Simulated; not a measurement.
# Se6Al4, Hartree-Fock: a self-consistent calculation at fixed positions

Program: an electronic-structure code (development build), plane waves with its own PAW datasets. The cell is strained, with displaced atoms. It was generated, and needn't be a real material.

## Input

Lengths are in Å, energies in eV and positions fractional. Keys for the starting density, mixing and convergence are left out.

```yaml
crystal:
  lattice:
    - [0.00171, 6.471421, 0.057482]
    - [5.714254, -3.234227, -0.047859]
    - [3.72068, -0.052574, -6.242873]
  atoms:
    - { symbol: Se, position: [0.753942, 0.349691, 0.007832] }
    - { symbol: Se, position: [0.591772, 0.326305, 0.508901] }
    - { symbol: Se, position: [0.076199, 0.030242, 0.960918] }
    - { symbol: Se, position: [0.887521, 0.985607, 0.503912] }
    - { symbol: Se, position: [0.422942, 0.681949, 0.980168] }
    - { symbol: Se, position: [0.263827, 0.692299, 0.563476] }
    - { symbol: Al, position: [0.493043, 0.108654, 0.853177] }
    - { symbol: Al, position: [0.637065, 0.146983, 0.310329] }
    - { symbol: Al, position: [0.126458, 0.383387, 0.919022] }
    - { symbol: Al, position: [0.30263, 0.454289, 0.366932] }
kpoints:
  mp_grid: { grid: [2, 2, 2], shift: [0, 0, 0] }
magnetization:
  spin_polarized: false
scf:
  occupations: { method: fermi_dirac, width: 0.1403 }
hamiltonian:
  pseudopotentials: { kind: paw }
  xc: hf
basis:
  ecutwfc: 420
```

## Result

The hybrid ran on the mesh above. Its free energy and density were then corrected to a 4×4×3 mesh, by adding the change that a PBE run showed between the two meshes.

- Free energy: -34688.5912 eV per cell, -3468.8591 eV per atom (its zero depends on the PAW datasets)
- Valence electrons: 108
- k-points at the start of the run: 8
- Spin: not polarised

Electrons near each atom are the smooth valence density's integral over a sphere (radii in Å: Se 1.40, Al 1.40). The spheres may overlap, only waves up to 11 Å⁻¹ are summed, and the values aren't ionic charges.

| Atom | Electrons |
|---|---|
| Se 1 | 15.62 |
| Se 2 | 15.43 |
| Se 3 | 15.34 |
| Se 4 | 15.09 |
| Se 5 | 15.42 |
| Se 6 | 15.28 |
| Al 7 | 2.46 |
| Al 8 | 3.03 |
| Al 9 | 3.00 |
| Al 10 | 1.93 |

Long-wave Fourier components of the smooth valence density, as its integral over the cell times exp(-iG·r), in electrons:

| h k l | d, Å | Re | Im |
|---|---|---|---|
| 0 0 1 | 6.230 | 1.14 | 10.7 |
| 0 1 1 | 5.448 | -9.32 | -1.33 |
| 1 0 0 | 5.423 | -3.58 | 2.25 |
| 1 -1 0 | 5.376 | -3.09 | 4.16 |
| 0 1 0 | 4.899 | 2.06 | -2.71 |
| 1 -1 -1 | 4.843 | 3.71 | 3.13 |
| 1 0 1 | 4.780 | 11.1 | -2.09 |
| 1 0 -1 | 3.633 | -4.98 | -3.32 |
| 0 1 2 | 3.598 | 7.22 | 5.42 |
| 1 -1 1 | 3.578 | -0.48 | 1.13 |
| 1 1 1 | 3.284 | -0.92 | -31.4 |
| 1 -2 -1 | 3.283 | 7.39 | -35.2 |
| 2 -1 0 | 3.235 | 37.9 | 2.45 |
| 0 1 -1 | 3.144 | 2.02 | -2.97 |

This state isn't known to be the ground state.
